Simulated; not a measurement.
# AsBrCu3S3, a composed functional: a self-consistent calculation at fixed positions

Program: an electronic-structure code (development build), plane waves with its own PAW datasets. The cell is a known structure type with other elements put in, at an estimated volume. It was generated, and needn't be a real material.

## Input

Lengths are in Å, energies in eV and positions fractional. Keys for the starting density, mixing and convergence are left out.

```yaml
crystal:
  lattice:
    - [3.59826853, 2.0774615, 3.39004414]
    - [-3.59826853, 2.0774615, 3.39004414]
    - [0.0, -4.15492202, 3.39004414]
  atoms:
    - { symbol: As, position: [0.25, 0.25, 0.25] }
    - { symbol: Br, position: [0.5691, 0.5691, 0.5691] }
    - { symbol: Cu, position: [0.7684, 0.1991, 0.7684] }
    - { symbol: Cu, position: [0.7684, 0.7684, 0.1991] }
    - { symbol: Cu, position: [0.1991, 0.7684, 0.7684] }
    - { symbol: S, position: [0.9734, 0.4641, 0.9734] }
    - { symbol: S, position: [0.9734, 0.9734, 0.4641] }
    - { symbol: S, position: [0.4641, 0.9734, 0.9734] }
kpoints:
  mp_grid: { grid: [4, 4, 4], shift: [0.0, 0.0, 0.0] }
magnetization:
  spin_polarized: false
scf:
  occupations: { method: gaussian, width: 0.023 }
  lower_state_search: "off"
hamiltonian:
  pseudopotentials: { kind: paw }
  xc: { exchange: { b88: 0.23, rpbe: 0.77 }, correlation: pbe }
basis:
  ecutwfc: 420
```

## Result

- Free energy: -30265.1652 eV per cell, -3783.1456 eV per atom (its zero depends on the PAW datasets)
- Energy extrapolated to zero smearing: -30265.1646 eV per cell
- Valence electrons: 97
- k-points at the start of the run: 13
- Spin: not polarised

Electrons near each atom are the smooth valence density's integral over a sphere (radii in Å: As 1.40, Br 1.40, Cu 1.40, S 1.32). The spheres may overlap, only waves up to 11 Å⁻¹ are summed, and the values aren't ionic charges.

| Atom | Electrons |
|---|---|
| As 1 | 13.99 |
| Br 2 | 6.27 |
| Cu 3 | 18.79 |
| Cu 4 | 18.79 |
| Cu 5 | 18.79 |
| S 6 | 5.47 |
| S 7 | 5.47 |
| S 8 | 5.47 |

Long-wave Fourier components of the smooth valence density, as its integral over the cell times exp(-iG·r), in electrons:

| h k l | d, Å | Re | Im |
|---|---|---|---|
| 0 0 1 | 5.314 | 9.19 | 7.76 |
| 0 1 0 | 5.314 | 9.19 | 7.76 |
| 1 0 0 | 5.314 | 9.19 | 7.76 |
| 0 1 1 | 3.940 | 3.71 | 5.44 |
| 1 0 1 | 3.940 | 3.71 | 5.44 |
| 1 1 0 | 3.940 | 3.71 | 5.44 |
| 1 -1 0 | 3.598 | -1.26 | 0.00 |
| 0 1 -1 | 3.598 | -1.26 | 0.00 |
| 1 0 -1 | 3.598 | -1.26 | 0.00 |
| 1 1 1 | 3.390 | -13.0 | 54.6 |
| 1 -1 1 | 2.979 | -8.67 | -50.0 |
| 1 -1 -1 | 2.979 | -8.67 | 50.0 |
| 1 1 -1 | 2.979 | -8.67 | -50.0 |
| 0 0 2 | 2.657 | -39.7 | -1.35 |

This state isn't known to be the ground state.
